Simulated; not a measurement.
# PbPd3B, PBE0: a self-consistent calculation at fixed positions

Program: an electronic-structure code (development build), plane waves with its own PAW datasets. The cell is a known structure type with other elements put in, at an estimated volume. It was generated, and needn't be a real material.

## Input

Lengths are in Å, energies in eV and positions fractional. Keys for the starting density, mixing and convergence are left out.

```yaml
crystal:
  lattice:
    - [4.268042, 0.0, 0.0]
    - [0.0, 4.268042, 0.0]
    - [0.0, 0.0, 4.268042]
  atoms:
    - { symbol: Pb, position: [0.0, 0.0, 0.0] }
    - { symbol: Pd, position: [0.0, 0.5, 0.5] }
    - { symbol: Pd, position: [0.5, 0.0, 0.5] }
    - { symbol: Pd, position: [0.5, 0.5, 0.0] }
    - { symbol: B, position: [0.5, 0.5, 0.5] }
kpoints:
  mp_grid: { grid: [3, 3, 3], shift: [0, 0, 0] }
magnetization:
  spin_polarized: false
scf:
  occupations: { method: fermi_dirac }
hamiltonian:
  pseudopotentials: { kind: paw }
  xc: pbe0
basis:
  ecutwfc: 420
```

## Result

The hybrid ran on the mesh above. Its free energy and density were then corrected to a 4×4×4 mesh, by adding the change that a PBE run showed between the two meshes.

- Free energy: -32988.4689 eV per cell, -6597.6938 eV per atom (its zero depends on the PAW datasets)
- Valence electrons: 71
- k-points at the start of the run: 4
- Spin: not polarised

Electrons near each atom are the smooth valence density's integral over a sphere (radii in Å: Pb 1.40, Pd 1.40, B 1.15). The spheres may overlap, only waves up to 11 Å⁻¹ are summed, and the values aren't ionic charges.

| Atom | Electrons |
|---|---|
| Pb 1 | 12.01 |
| Pd 2 | 17.49 |
| Pd 3 | 17.49 |
| Pd 4 | 17.49 |
| B 5 | 3.06 |

Long-wave Fourier components of the smooth valence density, as its integral over the cell times exp(-iG·r), in electrons:

| h k l | d, Å | Re | Im |
|---|---|---|---|
| 0 0 1 | 4.268 | -6.40 | 0.00 |
| 0 1 0 | 4.268 | -6.40 | 0.00 |
| 1 0 0 | 4.268 | -6.40 | 0.00 |
| 0 1 1 | 3.018 | -2.95 | 0.00 |
| 0 1 -1 | 3.018 | -2.95 | 0.00 |
| 1 0 1 | 3.018 | -2.95 | 0.00 |
| 1 0 -1 | 3.018 | -2.95 | 0.00 |
| 1 1 0 | 3.018 | -2.95 | 0.00 |
| 1 -1 0 | 3.018 | -2.95 | 0.00 |
| 1 1 1 | 2.464 | 34.1 | 0.00 |
| 1 1 -1 | 2.464 | 34.1 | 0.00 |
| 1 -1 1 | 2.464 | 34.1 | 0.00 |
| 1 -1 -1 | 2.464 | 34.1 | 0.00 |
| 0 0 2 | 2.134 | 29.7 | 0.00 |

This state isn't known to be the ground state.
